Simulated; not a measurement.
# Cd4Cl4Ag4, r2SCAN: a self-consistent calculation at fixed positions

Program: an electronic-structure code (development build), plane waves with its own PAW datasets. The cell is a known structure type with other elements put in, then strained and with its atoms displaced. It was generated, and needn't be a real material.

## Input

Lengths are in Å, energies in eV and positions fractional. Keys for the starting density, mixing and convergence are left out.

```yaml
crystal:
  lattice:
    - [7.113537, 0.059068, 0.2433]
    - [0.075714, 9.317127, -0.13863]
    - [0.126389, -0.056182, 3.827248]
  atoms:
    - { symbol: Cd, position: [0.150114, 0.142856, 0.248396] }
    - { symbol: Cd, position: [0.86871, 0.860019, 0.742821] }
    - { symbol: Cd, position: [0.626764, 0.358644, 0.250645] }
    - { symbol: Cd, position: [0.367043, 0.634385, 0.750186] }
    - { symbol: Cl, position: [0.495578, 0.788395, 0.249532] }
    - { symbol: Cl, position: [0.498477, 0.20685, 0.755327] }
    - { symbol: Cl, position: [0.983763, 0.707275, 0.255791] }
    - { symbol: Cl, position: [0.014939, 0.293269, 0.742246] }
    - { symbol: Ag, position: [0.772929, 0.031712, 0.26599] }
    - { symbol: Ag, position: [0.219442, 0.951803, 0.737472] }
    - { symbol: Ag, position: [0.27602, 0.458249, 0.250905] }
    - { symbol: Ag, position: [0.749995, 0.536009, 0.732044] }
kpoints:
  mp_grid: { grid: [3, 2, 5], shift: [0.5, 0.0, 0.5] }
magnetization:
  spin_polarized: false
scf:
  occupations: { method: methfessel_paxton, width: 0.0151 }
  lower_state_search: "off"
hamiltonian:
  pseudopotentials: { kind: paw }
  xc: r2scan
basis:
  ecutwfc: 500
```

## Result

- Free energy: -67823.9943 eV per cell, -5651.9995 eV per atom (its zero depends on the PAW datasets)
- Energy extrapolated to zero smearing: -67823.9943 eV per cell
- Valence electrons: 184
- k-points at the start of the run: 16
- Spin: not polarised

Electrons near each atom are the smooth valence density's integral over a sphere (radii in Å: Cd 1.40, Cl 1.28, Ag 1.40). The spheres may overlap, only waves up to 11 Å⁻¹ are summed, and the values aren't ionic charges.

| Atom | Electrons |
|---|---|
| Cd 1 | 18.81 |
| Cd 2 | 18.91 |
| Cd 3 | 18.81 |
| Cd 4 | 18.81 |
| Cl 5 | 6.25 |
| Cl 6 | 6.25 |
| Cl 7 | 6.28 |
| Cl 8 | 6.26 |
| Ag 9 | 18.06 |
| Ag 10 | 18.06 |
| Ag 11 | 18.09 |
| Ag 12 | 18.02 |

Long-wave Fourier components of the smooth valence density, as its integral over the cell times exp(-iG·r), in electrons:

| h k l | d, Å | Re | Im |
|---|---|---|---|
| 0 1 0 | 9.313 | -0.91 | 0.48 |
| 1 0 0 | 7.101 | 1.00 | -1.67 |
| 1 1 0 | 5.696 | 29.4 | 3.18 |
| 1 -1 0 | 5.598 | 34.2 | -2.73 |
| 0 2 0 | 4.657 | 25.7 | 3.55 |
| 1 2 0 | 3.926 | -16.0 | 3.12 |
| 1 -2 0 | 3.862 | 19.5 | 1.05 |
| 0 0 1 | 3.819 | -5.11 | -0.08 |
| 0 1 -1 | 3.572 | 41.6 | -0.48 |
| 2 0 0 | 3.550 | -44.6 | 4.23 |
| 0 1 1 | 3.497 | -43.1 | -1.57 |
| 1 0 1 | 3.463 | -2.00 | 2.22 |
| 2 1 0 | 3.337 | -43.1 | -4.14 |
| 2 -1 0 | 3.298 | 39.9 | -5.89 |

This state isn't known to be the ground state.
